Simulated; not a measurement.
# H4Cl4O6Mo2, a composed functional: a self-consistent calculation at fixed positions

Program: an electronic-structure code (development build), plane waves with its own PAW datasets. The cell is disordered. It was generated, and needn't be a real material.

## Input

Lengths are in Å, energies in eV and positions fractional. Keys for the starting density, mixing and convergence are left out.

```yaml
crystal:
  lattice:
    - [6.728688, -0.406222, 1.508337]
    - [-0.819797, 6.01675, -0.332235]
    - [-1.105318, -0.845042, 6.838342]
  atoms:
    - { symbol: H, position: [0.84173, 0.168084, 0.873514] }
    - { symbol: H, position: [0.949759, 0.457412, 0.905673] }
    - { symbol: H, position: [0.046565, 0.734326, 0.004048] }
    - { symbol: H, position: [0.037268, 0.272994, 0.153293] }
    - { symbol: Cl, position: [0.623768, 0.388813, 0.817939] }
    - { symbol: Cl, position: [0.372493, 0.34159, 0.496476] }
    - { symbol: Cl, position: [0.178572, 0.195264, 0.84644] }
    - { symbol: Cl, position: [0.119122, 0.650342, 0.665273] }
    - { symbol: O, position: [0.827252, 0.970976, 0.082243] }
    - { symbol: O, position: [0.438507, 0.935822, 0.778039] }
    - { symbol: O, position: [0.722943, 0.790275, 0.716076] }
    - { symbol: O, position: [0.084034, 0.993369, 0.499594] }
    - { symbol: O, position: [0.407901, 0.364442, 0.131875] }
    - { symbol: O, position: [0.887938, 0.259922, 0.568333] }
    - { symbol: Mo, position: [0.392518, 0.863655, 0.199674] }
    - { symbol: Mo, position: [0.804407, 0.577668, 0.304906] }
kpoints:
  mp_grid: { grid: [3, 3, 3], shift: [0.5, 0.0, 0.0] }
magnetization:
  spin_polarized: false
scf:
  occupations: { method: gaussian, width: 0.04 }
  lower_state_search: "off"
hamiltonian:
  pseudopotentials: { kind: paw }
  xc: { exchange: r2scan, correlation: pbesol }
basis:
  ecutwfc: 500
```

## Result

- Free energy: -17729.3453 eV per cell, -1108.0841 eV per atom (its zero depends on the PAW datasets)
- Energy extrapolated to zero smearing: -17729.3377 eV per cell
- Valence electrons: 96
- k-points at the start of the run: 14
- Spin: not polarised

Electrons near each atom are the smooth valence density's integral over a sphere (radii in Å: H 0.66, Cl 1.28, O 0.95, Mo 1.40). The spheres may overlap, only waves up to 11 Å⁻¹ are summed, and the values aren't ionic charges.

| Atom | Electrons |
|---|---|
| H 1 | 0.32 |
| H 2 | 0.38 |
| H 3 | 0.43 |
| H 4 | 0.36 |
| Cl 5 | 5.89 |
| Cl 6 | 5.96 |
| Cl 7 | 5.93 |
| Cl 8 | 5.92 |
| O 9 | 5.24 |
| O 10 | 5.15 |
| O 11 | 5.14 |
| O 12 | 5.18 |
| O 13 | 5.23 |
| O 14 | 5.18 |
| Mo 15 | 11.69 |
| Mo 16 | 11.66 |

Long-wave Fourier components of the smooth valence density, as its integral over the cell times exp(-iG·r), in electrons:

| h k l | d, Å | Re | Im |
|---|---|---|---|
| 0 0 1 | 6.893 | -3.10 | -0.09 |
| 1 0 0 | 6.761 | -2.85 | 0.83 |
| 0 1 0 | 5.897 | 1.39 | 2.79 |
| 1 -1 0 | 4.944 | 4.63 | -8.62 |
| 1 0 1 | 4.920 | -8.56 | 3.96 |
| 0 1 -1 | 4.832 | -1.70 | -2.60 |
| 1 0 -1 | 4.739 | -11.4 | -4.67 |
| 1 -1 1 | 4.328 | -6.02 | 5.36 |
| 0 1 1 | 4.197 | 13.0 | 4.09 |
| 1 1 0 | 4.070 | -5.40 | -10.2 |
| 1 -1 -1 | 3.765 | 4.34 | 4.93 |
| 1 1 -1 | 3.626 | 2.58 | 2.86 |
| 0 0 2 | 3.446 | -13.5 | -8.40 |
| 1 1 1 | 3.394 | -6.18 | 3.95 |

This state isn't known to be the ground state.
